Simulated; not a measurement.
# KClO3, PBE: a self-consistent calculation at fixed positions

Program: an electronic-structure code (development build), plane waves with its own PAW datasets. The cell is disordered. It was generated, and needn't be a real material.

## Input

Lengths are in Å, energies in eV and positions fractional. Keys for the starting density, mixing and convergence are left out.

```yaml
crystal:
  lattice:
    - [4.289412, 0.193481, 0.185225]
    - [-0.355699, 4.278632, -1.090279]
    - [0.020838, -0.560975, 4.746978]
  atoms:
    - { symbol: K, position: [0.48241, 0.289851, 0.769396] }
    - { symbol: Cl, position: [0.114441, 0.79738, 0.262456] }
    - { symbol: O, position: [0.997567, 0.432471, 0.447021] }
    - { symbol: O, position: [0.759562, 0.075494, 0.184956] }
    - { symbol: O, position: [0.067425, 0.788021, 0.812851] }
kpoints:
  mp_grid: { grid: [4, 4, 4], shift: [0.0, 0.0, 0.0] }
magnetization:
  spin_polarized: false
scf:
  occupations: { method: tetrahedron }
  lower_state_search: "off"
hamiltonian:
  pseudopotentials: { kind: paw }
  xc: pbe
basis:
  ecutwfc: 420
```

## Result

- Free energy: -4309.5736 eV per cell, -861.9147 eV per atom (its zero depends on the PAW datasets)
- Valence electrons: 34
- k-points at the start of the run: 36
- Spin: not polarised

Electrons near each atom are the smooth valence density's integral over a sphere (radii in Å: K 1.40, Cl 1.28, O 0.95). The spheres may overlap, only waves up to 11 Å⁻¹ are summed, and the values aren't ionic charges.

| Atom | Electrons |
|---|---|
| K 1 | 7.84 |
| Cl 2 | 6.00 |
| O 3 | 5.26 |
| O 4 | 5.28 |
| O 5 | 5.29 |

Long-wave Fourier components of the smooth valence density, as the integral over the cell of the density times exp(-iG·r), in electrons:

| h k l | d, Å | Re | Im |
|---|---|---|---|
| 0 0 1 | 4.461 | -0.40 | -0.02 |
| 1 0 0 | 4.291 | 7.24 | -0.81 |
| 0 1 0 | 4.133 | 0.95 | -1.13 |
| 0 1 -1 | 3.778 | 3.20 | 6.04 |
| 1 0 1 | 3.135 | 0.69 | -4.61 |
| 1 0 -1 | 3.052 | -7.28 | 6.65 |
| 1 -1 0 | 3.030 | -6.11 | -6.44 |
| 1 1 0 | 2.927 | 4.31 | 11.8 |
| 1 -1 1 | 2.915 | 12.5 | 3.29 |
| 1 1 -1 | 2.762 | 8.44 | 4.89 |
| 0 1 1 | 2.604 | 5.92 | -1.41 |
| 0 1 -2 | 2.344 | -2.73 | 2.66 |
| 1 -1 -1 | 2.232 | -5.69 | -5.23 |
| 0 0 2 | 2.231 | -7.36 | 3.26 |

This state isn't known to be the ground state.
